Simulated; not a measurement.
# Tb2Co4, r2SCAN: a self-consistent calculation at fixed positions

Program: an electronic-structure code (development build), plane waves with its own PAW datasets. The cell is a known structure type with other elements put in, at an estimated volume. It was generated, and needn't be a real material.

## Input

Lengths are in Å, energies in eV and positions fractional. Keys for the starting density, mixing and convergence are left out.

```yaml
crystal:
  lattice:
    - [0.0, 3.656215, 3.656215]
    - [3.656215, 0.0, 3.656215]
    - [3.656215, 3.656215, 0.0]
  atoms:
    - { symbol: Tb, position: [0.0, 0.0, 0.0] }
    - { symbol: Tb, position: [0.25, 0.25, 0.25] }
    - { symbol: Co, position: [0.625, 0.625, 0.625] }
    - { symbol: Co, position: [0.125, 0.625, 0.625] }
    - { symbol: Co, position: [0.625, 0.625, 0.125] }
    - { symbol: Co, position: [0.625, 0.125, 0.625] }
kpoints:
  mp_grid: { grid: [4, 4, 4], shift: [0.0, 0.0, 0.0] }
magnetization:
  spin_polarized: false
scf:
  occupations: { method: fermi_dirac }
  lower_state_search: standard
hamiltonian:
  pseudopotentials: { kind: paw }
  xc: r2scan
basis:
  ecutwfc: 500
```

## Result

- Free energy: -40427.8647 eV per cell, -6737.9775 eV per atom (its zero depends on the PAW datasets)
- Energy extrapolated to zero smearing: -40427.6755 eV per cell
- Valence electrons: 106
- k-points at the start of the run: 36 (the crystal's symmetry wasn't imposed)
- Spin: not polarised

Electrons near each atom are the smooth valence density's integral over a sphere (radii in Å: Tb 1.40, Co 1.39). The spheres may overlap, only waves up to 11 Å⁻¹ are summed, and the values aren't ionic charges.

| Atom | Electrons |
|---|---|
| Tb 1 | 16.94 |
| Tb 2 | 16.94 |
| Co 3 | 16.67 |
| Co 4 | 16.67 |
| Co 5 | 16.67 |
| Co 6 | 16.67 |

Long-wave Fourier components of the smooth valence density, as its integral over the cell times exp(-iG·r), in electrons:

| h k l | d, Å | Re | Im |
|---|---|---|---|
| 0 1 0 | 4.222 | -6.17 | 6.17 |
| 1 0 0 | 4.222 | -6.17 | 6.17 |
| 0 0 1 | 4.222 | -6.17 | 6.17 |
| 1 1 1 | 4.222 | -6.17 | -6.17 |
| 0 1 -1 | 2.585 | 20.3 | 0.00 |
| 1 0 -1 | 2.585 | 20.3 | 0.00 |
| 1 2 1 | 2.585 | 20.3 | 0.00 |
| 1 -1 0 | 2.585 | 20.3 | 0.00 |
| 2 1 1 | 2.585 | 20.3 | 0.00 |
| 1 1 2 | 2.585 | 20.3 | 0.00 |
| 0 2 1 | 2.205 | 23.3 | 23.3 |
| 2 0 1 | 2.205 | 23.3 | 23.3 |
| 0 1 2 | 2.205 | 23.3 | 23.3 |
| 1 0 2 | 2.205 | 23.3 | 23.3 |

This state isn't known to be the ground state.
